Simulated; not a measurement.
# Se4CoGa2, PBEsol +U with spin-orbit coupling: a self-consistent calculation at fixed positions

Program: an electronic-structure code (development build), plane waves with its own PAW datasets. The cell is a known structure type with other elements put in, at an estimated volume. It was generated, and needn't be a real material.

## Input

Lengths are in Å, energies in eV and positions fractional. Keys for the starting density, mixing and convergence are left out.

```yaml
crystal:
  lattice:
    - [0.0, 5.692508, 0.0]
    - [5.692508, 0.0, 0.0]
    - [2.846254, 2.846254, -5.395647]
  atoms:
    - { symbol: Se, position: [0.382, 0.361, 0.766] }
    - { symbol: Se, position: [0.639, 0.148, 0.234] }
    - { symbol: Se, position: [0.852, 0.873, 0.766] }
    - { symbol: Se, position: [0.127, 0.618, 0.234] }
    - { symbol: Co, position: [0.25, 0.75, 0.5], spin: 3, spin_axis: [0.42282, 0.42282, -0.80153] }
    - { symbol: Ga, position: [0.75, 0.25, 0.5] }
    - { symbol: Ga, position: [0.0, 0.0, 0.0] }
kpoints:
  mp_grid: { grid: [4, 4, 4], shift: [0.0, 0.0, 0.0] }
magnetization:
  noncollinear: true
  spin_orbit: true
scf:
  occupations: { method: gaussian, width: 0.0118 }
hamiltonian:
  pseudopotentials: { kind: paw_fr }
  xc: pbesol
  hubbard:
    projectors: all-electron-ortho-atomic
    sites: [{ species: Co, l: d, u_eff: 4.41 }]
basis:
  ecutwfc: 420
```

## Result

- Free energy: -34278.3266 eV per cell, -4896.9038 eV per atom (its zero depends on the PAW datasets)
- Energy extrapolated to zero smearing: -34278.3266 eV per cell
- Valence electrons: 107
- k-points at the start of the run: 64
- Spin: spinor wavefunctions
- Total spin moment of the cell: about (2.1, 2.1, -0.2) μB

Electrons near each atom are the smooth valence density's integral over a sphere (radii in Å: Se 1.40, Co 1.39, Ga 1.40). The spheres may overlap, only waves up to 11 Å⁻¹ are summed, and the values aren't ionic charges. The spin moments are the program's own, under a smooth weight round each atom that overlaps its neighbours', so an atom can show some of a neighbour's spin and they needn't add up to the total.

| Atom | Electrons | Spin moment (x, y, z), μB |
|---|---|---|
| Se 1 | 15.07 | 0.03, 0.03, 0.00 |
| Se 2 | 15.07 | 0.03, 0.03, 0.00 |
| Se 3 | 15.07 | 0.03, 0.03, 0.00 |
| Se 4 | 15.07 | 0.03, 0.03, 0.00 |
| Co 5 | 16.01 | 1.75, 1.74, -0.17 |
| Ga 6 | 12.18 | 0.01, 0.01, 0.00 |
| Ga 7 | 12.15 | 0.01, 0.01, 0.00 |

Eigenvalues of the Hubbard occupation matrices (spin and orbital together):

- Co 5 3d: 0.12 0.12 0.16 0.99 0.99 0.99 0.99 0.99 0.99 1.00

Long-wave Fourier components of the smooth valence density, as its integral over the cell times exp(-iG·r), in electrons:

| h k l | d, Å | Re | Im |
|---|---|---|---|
| 0 0 1 | 5.396 | -9.49 | 0.00 |
| 0 1 0 | 5.035 | 9.88 | 1.40 |
| 0 1 1 | 5.035 | 9.88 | -1.40 |
| 1 0 0 | 5.035 | 9.88 | -1.40 |
| 1 0 1 | 5.035 | 9.88 | 1.40 |
| 1 1 1 | 4.025 | -14.1 | 0.00 |
| 1 -1 0 | 4.025 | -14.1 | 0.00 |
| 1 1 0 | 3.226 | 31.6 | 45.1 |
| 1 1 2 | 3.226 | 31.6 | -45.1 |
| 1 -1 1 | 3.226 | 31.6 | 45.1 |
| 1 -1 -1 | 3.226 | 31.6 | -45.1 |
| 0 1 2 | 3.041 | 9.68 | 5.79 |
| 0 1 -1 | 3.041 | 9.68 | -5.79 |
| 1 0 2 | 3.041 | 9.68 | -5.79 |

This state isn't known to be the ground state.
